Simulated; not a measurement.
# O8Zr4, r2SCAN: a self-consistent calculation at fixed positions

Program: an electronic-structure code (development build), plane waves with its own PAW datasets. The cell matches entry 2300544 of the Crystallography Open Database, at 1.008 times its volume per atom.

## Input

Lengths are in Å, energies in eV and positions fractional. Keys for the starting density, mixing and convergence are left out.

```yaml
crystal:
  lattice:
    - [5.16332263, 0.0, 0.0]
    - [0.0, 5.21707486, 0.0]
    - [-0.85016769, 0.0, 5.27008498]
  atoms:
    - { symbol: O, position: [0.449, 0.7559, 0.4792] }
    - { symbol: O, position: [0.551, 0.2559, 0.0208] }
    - { symbol: O, position: [0.551, 0.2441, 0.5208] }
    - { symbol: O, position: [0.449, 0.7441, 0.9792] }
    - { symbol: Zr, position: [0.2762, 0.0397, 0.209] }
    - { symbol: Zr, position: [0.7238, 0.5397, 0.291] }
    - { symbol: Zr, position: [0.7238, 0.9603, 0.791] }
    - { symbol: Zr, position: [0.2762, 0.4603, 0.709] }
    - { symbol: O, position: [0.0694, 0.3315, 0.3463] }
    - { symbol: O, position: [0.9306, 0.8315, 0.1537] }
    - { symbol: O, position: [0.9306, 0.6685, 0.6537] }
    - { symbol: O, position: [0.0694, 0.1685, 0.8463] }
kpoints:
  mp_grid: { grid: [4, 4, 4], shift: [0.0, 0.0, 0.0] }
magnetization:
  spin_polarized: false
scf:
  occupations: { method: tetrahedron }
  lower_state_search: "off"
hamiltonian:
  pseudopotentials: { kind: paw }
  xc: r2scan
basis:
  ecutwfc: 500
```

## Result

- Free energy: -21352.9036 eV per cell, -1779.4086 eV per atom (its zero depends on the PAW datasets)
- Valence electrons: 96
- k-points at the start of the run: 30
- Spin: not polarised

Electrons near each atom are the smooth valence density's integral over a sphere (radii in Å: O 0.95, Zr 1.40). The spheres may overlap, only waves up to 11 Å⁻¹ are summed, and the values aren't ionic charges.

| Atom | Electrons |
|---|---|
| O 1 | 5.82 |
| O 2 | 5.82 |
| O 3 | 5.82 |
| O 4 | 5.82 |
| Zr 5 | 10.24 |
| Zr 6 | 10.24 |
| Zr 7 | 10.24 |
| Zr 8 | 10.24 |
| O 9 | 5.83 |
| O 10 | 5.83 |
| O 11 | 5.83 |
| O 12 | 5.83 |

Long-wave Fourier components of the smooth valence density, as its integral over the cell times exp(-iG·r), in electrons:

| h k l | d, Å | Re | Im |
|---|---|---|---|
| 1 0 0 | 5.097 | -6.60 | 0.00 |
| 0 1 1 | 3.708 | 12.0 | 0.00 |
| 0 1 -1 | 3.708 | 12.0 | 0.00 |
| 1 1 0 | 3.646 | -7.92 | 0.00 |
| 1 -1 0 | 3.646 | 7.92 | 0.00 |
| 1 1 -1 | 3.172 | 24.0 | 0.00 |
| 1 -1 -1 | 3.172 | 24.0 | 0.00 |
| 1 1 1 | 2.850 | -13.1 | 0.00 |
| 1 -1 1 | 2.850 | -13.1 | 0.00 |
| 0 0 2 | 2.635 | -7.22 | 0.00 |
| 0 2 0 | 2.608 | -7.91 | 0.00 |
| 2 0 0 | 2.549 | 5.41 | 0.00 |
| 1 0 -2 | 2.510 | -15.6 | 0.00 |
| 0 1 2 | 2.352 | 6.29 | 0.00 |

This state isn't known to be the ground state.
